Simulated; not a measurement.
# F6Rb2Ca2, PBE: a self-consistent calculation at fixed positions

Program: an electronic-structure code (development build), plane waves with its own PAW datasets. The cell is a slab in vacuum. It was generated, and needn't be a real material.

## Input

Lengths are in Å, energies in eV and positions fractional. Keys for the starting density, mixing and convergence are left out.

```yaml
crystal:
  lattice:
    - [4.382254, 0.0, 0.0]
    - [0.007359, 4.515573, 0.0]
    - [0.0, 0.0, 23.59543291]
  atoms:
    - { symbol: F, position: [0.004727, 0.487729, 0.36130253] }
    - { symbol: F, position: [0.051872, 0.503053, 0.54845202] }
    - { symbol: F, position: [0.506405, 0.005333, 0.36042773] }
    - { symbol: F, position: [0.54842, 0.988096, 0.54788315] }
    - { symbol: F, position: [0.530784, 0.50128, 0.45462385] }
    - { symbol: F, position: [0.568828, 0.489688, 0.63923161] }
    - { symbol: Rb, position: [0.030446, 0.002146, 0.45403017] }
    - { symbol: Rb, position: [0.062743, 0.99106, 0.6397608] }
    - { symbol: Ca, position: [0.514731, 0.489957, 0.36023921] }
    - { symbol: Ca, position: [0.5487, 0.491637, 0.54516448] }
kpoints:
  mp_grid: { grid: [4, 4, 1], shift: [0.5, 0.0, 0.0] }
magnetization:
  spin_polarized: false
scf:
  occupations: { method: fermi_dirac }
  lower_state_search: "off"
hamiltonian:
  pseudopotentials: { kind: paw }
  xc: pbe
efield:
  axis: 3
  dipole_correction: true
basis:
  ecutwfc: 420
```

## Result

- Free energy: -15035.3985 eV per cell, -1503.5398 eV per atom (its zero depends on the PAW datasets)
- Energy extrapolated to zero smearing: -15035.3985 eV per cell
- Valence electrons: 80
- k-points at the start of the run: 8
- Spin: not polarised

Electrons near each atom are the smooth valence density's integral over a sphere (radii in Å: F 0.96, Rb 1.40, Ca 1.40). The spheres may overlap, only waves up to 11 Å⁻¹ are summed, and the values aren't ionic charges.

| Atom | Electrons |
|---|---|
| F 1 | 6.72 |
| F 2 | 6.73 |
| F 3 | 6.70 |
| F 4 | 6.71 |
| F 5 | 6.73 |
| F 6 | 6.68 |
| Rb 7 | 7.45 |
| Rb 8 | 7.44 |
| Ca 9 | 8.64 |
| Ca 10 | 8.78 |

Long-wave Fourier components of the smooth valence density, as the integral over the cell of the density times exp(-iG·r), in electrons:

| h k l | d, Å | Re | Im |
|---|---|---|---|
| 0 0 1 | 23.595 | -63.4 | -3.68 |
| 0 0 2 | 11.798 | 25.4 | 3.18 |
| 0 0 3 | 7.865 | 8.70 | 2.49 |
| 0 0 4 | 5.899 | -19.5 | -10.2 |
| 0 0 5 | 4.719 | 7.30 | 15.0 |
| 0 1 0 | 4.516 | -15.3 | -1.06 |
| 0 1 1 | 4.435 | 11.4 | 3.66 |
| 0 1 -1 | 4.435 | 13.2 | -2.42 |
| 1 0 0 | 4.382 | -14.8 | 3.30 |
| 1 0 1 | 4.309 | 11.5 | 0.46 |
| 1 0 -1 | 4.309 | 12.1 | -6.05 |
| 0 1 2 | 4.217 | -3.96 | -2.25 |
| 0 1 -2 | 4.217 | -6.36 | 3.02 |
| 1 0 2 | 4.108 | -4.05 | -1.35 |

This state isn't known to be the ground state.
